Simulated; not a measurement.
# Ti2Ni2, a composed functional: a self-consistent calculation at fixed positions

Program: an electronic-structure code (development build), plane waves with its own PAW datasets. The cell is strained, with displaced atoms. It was generated, and needn't be a real material.

## Input

Lengths are in Å, energies in eV and positions fractional. Keys for the starting density, mixing and convergence are left out.

```yaml
crystal:
  lattice:
    - [2.953014, -0.017509, 0.005329]
    - [-0.688131, 4.580078, -0.019686]
    - [0.007588, -0.016428, 4.049364]
  atoms:
    - { symbol: Ti, position: [0.574952, 0.289984, 0.250415] }
    - { symbol: Ti, position: [0.347867, 0.684338, 0.747096] }
    - { symbol: Ni, position: [0.07038, 0.192584, 0.741156] }
    - { symbol: Ni, position: [0.891163, 0.806517, 0.262821] }
kpoints:
  mp_grid: { grid: [6, 4, 5], shift: [0.5, 0.5, 0.5] }
magnetization:
  spin_polarized: false
scf:
  occupations: { method: fermi_dirac }
  lower_state_search: "off"
hamiltonian:
  pseudopotentials: { kind: paw }
  xc:
    exchange: { pbe: { weight: 1.0, kappa: 0.517, mu: 0.1908 } }
    correlation: pbesol
basis:
  ecutwfc: 420
```

## Result

- Free energy: -16642.9665 eV per cell, -4160.7416 eV per atom (its zero depends on the PAW datasets)
- Energy extrapolated to zero smearing: -16642.9017 eV per cell
- Valence electrons: 60
- k-points at the start of the run: 60
- Spin: not polarised

Electrons near each atom are the smooth valence density's integral over a sphere (radii in Å: Ti 1.40, Ni 1.38). The spheres may overlap, only waves up to 11 Å⁻¹ are summed, and the values aren't ionic charges.

| Atom | Electrons |
|---|---|
| Ti 1 | 11.11 |
| Ti 2 | 11.11 |
| Ni 3 | 17.94 |
| Ni 4 | 17.88 |

Long-wave Fourier components of the smooth valence density, as its integral over the cell times exp(-iG·r), in electrons:

| h k l | d, Å | Re | Im |
|---|---|---|---|
| 0 1 0 | 4.576 | 4.93 | -0.47 |
| 0 0 1 | 4.049 | -2.28 | 0.02 |
| 0 1 -1 | 3.045 | -12.4 | 0.62 |
| 0 1 1 | 3.020 | 11.2 | -1.47 |
| 1 0 0 | 2.918 | 12.1 | 0.14 |
| 1 -1 0 | 2.653 | 15.4 | 1.61 |
| 1 0 1 | 2.370 | 18.8 | 3.14 |
| 1 0 -1 | 2.365 | -21.2 | -3.61 |
| 1 1 0 | 2.304 | 4.52 | 2.53 |
| 0 2 0 | 2.288 | -26.2 | -1.51 |
| 1 -1 1 | 2.226 | -24.8 | -3.28 |
| 1 -1 -1 | 2.212 | 22.3 | 3.17 |
| 0 0 2 | 2.025 | -30.6 | 0.37 |
| 1 1 -1 | 2.004 | -24.5 | -4.23 |

This state isn't known to be the ground state.
